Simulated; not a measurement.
# O6Nb2Si2, PBE: a self-consistent calculation at fixed positions

Program: an electronic-structure code (development build), plane waves with its own PAW datasets. The cell is a known structure type with other elements put in, then strained and with its atoms displaced. It was generated, and needn't be a real material.

## Input

Lengths are in Å, energies in eV and positions fractional. Keys for the starting density, mixing and convergence are left out.

```yaml
crystal:
  lattice:
    - [2.476731, 4.358837, -0.001862]
    - [-2.523593, 4.385892, 0.006212]
    - [-2.516423, 1.473608, 5.254551]
  atoms:
    - { symbol: O, position: [0.949858, 0.493288, 0.758336] }
    - { symbol: O, position: [0.555187, 0.211368, 0.736765] }
    - { symbol: O, position: [0.246655, 0.805956, 0.744646] }
    - { symbol: O, position: [0.048198, 0.484093, 0.256832] }
    - { symbol: O, position: [0.458681, 0.796491, 0.253178] }
    - { symbol: O, position: [0.755979, 0.187144, 0.264595] }
    - { symbol: Nb, position: [0.001325, 0.991052, 0.007448] }
    - { symbol: Nb, position: [0.504596, 0.005775, 0.498872] }
    - { symbol: Si, position: [0.259957, 0.472727, 0.758325] }
    - { symbol: Si, position: [0.740208, 0.503993, 0.246516] }
kpoints:
  mp_grid: { grid: [4, 5, 4], shift: [0.5, 0.5, 0.0] }
magnetization:
  spin_polarized: false
scf:
  occupations: { method: fermi_dirac }
  lower_state_search: "off"
hamiltonian:
  pseudopotentials: { kind: paw }
  xc: pbe
basis:
  ecutwfc: 420
```

## Result

- Free energy: -13779.3559 eV per cell, -1377.9356 eV per atom (its zero depends on the PAW datasets)
- Energy extrapolated to zero smearing: -13779.1496 eV per cell
- Valence electrons: 70
- k-points at the start of the run: 40
- Spin: not polarised

Electrons near each atom are the smooth valence density's integral over a sphere (radii in Å: O 0.95, Nb 1.40, Si 1.40). The spheres may overlap, only waves up to 11 Å⁻¹ are summed, and the values aren't ionic charges.

| Atom | Electrons |
|---|---|
| O 1 | 5.92 |
| O 2 | 5.99 |
| O 3 | 5.83 |
| O 4 | 5.95 |
| O 5 | 5.98 |
| O 6 | 5.94 |
| Nb 7 | 11.41 |
| Nb 8 | 11.48 |
| Si 9 | 7.70 |
| Si 10 | 8.24 |

Long-wave Fourier components of the smooth valence density, as its integral over the cell times exp(-iG·r), in electrons:

| h k l | d, Å | Re | Im |
|---|---|---|---|
| 0 0 1 | 5.250 | -0.98 | -0.56 |
| 1 1 0 | 4.212 | 0.07 | 0.35 |
| 0 1 1 | 4.206 | -0.13 | 0.50 |
| 1 0 0 | 4.164 | 0.04 | 0.66 |
| 1 1 1 | 3.824 | 9.12 | -0.24 |
| 0 1 0 | 3.810 | 9.91 | -0.77 |
| 1 0 -1 | 3.792 | 10.1 | -0.32 |
| 0 1 2 | 2.927 | 18.6 | -0.59 |
| 1 1 -1 | 2.924 | 17.9 | -1.02 |
| 1 0 1 | 2.907 | 18.9 | -0.73 |
| 0 0 2 | 2.625 | -14.0 | 0.31 |
| 1 1 2 | 2.557 | 0.45 | 0.27 |
| 0 1 -1 | 2.550 | -0.59 | 1.63 |
| 1 0 -2 | 2.548 | 0.51 | -0.83 |

This state isn't known to be the ground state.
